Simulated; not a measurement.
# YSi6, r2SCAN: a self-consistent calculation at fixed positions

Program: an electronic-structure code (development build), plane waves with its own PAW datasets. The cell is a known structure type with other elements put in, then strained and with its atoms displaced. It was generated, and needn't be a real material.

## Input

Lengths are in Å, energies in eV and positions fractional. Keys for the starting density, mixing and convergence are left out.

```yaml
crystal:
  lattice:
    - [5.076878, 0.029374, -0.000605]
    - [0.029374, 5.0588, 0.002821]
    - [-0.000605, 0.002821, 5.059855]
  atoms:
    - { symbol: "Y", position: [0.982239, 0.995956, 0.002578] }
    - { symbol: Si, position: [0.210995, 0.506143, 0.480861] }
    - { symbol: Si, position: [0.533864, 0.217926, 0.505362] }
    - { symbol: Si, position: [0.804465, 0.486662, 0.507129] }
    - { symbol: Si, position: [0.503516, 0.804801, 0.509744] }
    - { symbol: Si, position: [0.526283, 0.520746, 0.216271] }
    - { symbol: Si, position: [0.487557, 0.493244, 0.801849] }
kpoints:
  mp_grid: { grid: [4, 4, 4], shift: [0.0, 0.5, 0.0] }
magnetization:
  spin_polarized: false
scf:
  occupations: { method: fermi_dirac }
  lower_state_search: "off"
hamiltonian:
  pseudopotentials: { kind: paw }
  xc: r2scan
basis:
  ecutwfc: 500
```

## Result

- Free energy: -7681.6278 eV per cell, -1097.3754 eV per atom (its zero depends on the PAW datasets)
- Energy extrapolated to zero smearing: -7681.5624 eV per cell
- Valence electrons: 35
- k-points at the start of the run: 32
- Spin: not polarised

Electrons near each atom are the smooth valence density's integral over a sphere (radii in Å: Y 1.40, Si 1.40). The spheres may overlap, only waves up to 11 Å⁻¹ are summed, and the values aren't ionic charges.

| Atom | Electrons |
|---|---|
| Y 1 | 8.59 |
| Si 2 | 4.59 |
| Si 3 | 4.84 |
| Si 4 | 4.79 |
| Si 5 | 4.57 |
| Si 6 | 4.79 |
| Si 7 | 4.56 |

Long-wave Fourier components of the smooth valence density, as its integral over the cell times exp(-iG·r), in electrons:

| h k l | d, Å | Re | Im |
|---|---|---|---|
| 1 0 0 | 5.077 | -1.00 | 1.68 |
| 0 0 1 | 5.060 | -1.15 | -0.17 |
| 0 1 0 | 5.059 | -1.11 | 0.19 |
| 1 1 0 | 3.604 | 8.11 | 0.70 |
| 1 0 -1 | 3.584 | 7.49 | 0.57 |
| 1 0 1 | 3.583 | 7.75 | 0.08 |
| 0 1 1 | 3.579 | 7.99 | 0.48 |
| 0 1 -1 | 3.575 | 7.41 | 0.22 |
| 1 -1 0 | 3.563 | 7.03 | 0.66 |
| 1 1 1 | 2.937 | 5.85 | 0.54 |
| 1 1 -1 | 2.935 | 6.32 | 0.71 |
| 1 -1 -1 | 2.914 | 6.66 | 0.54 |
| 1 -1 1 | 2.912 | 6.78 | 0.26 |
| 2 0 0 | 2.538 | 5.65 | 0.60 |

This state isn't known to be the ground state.
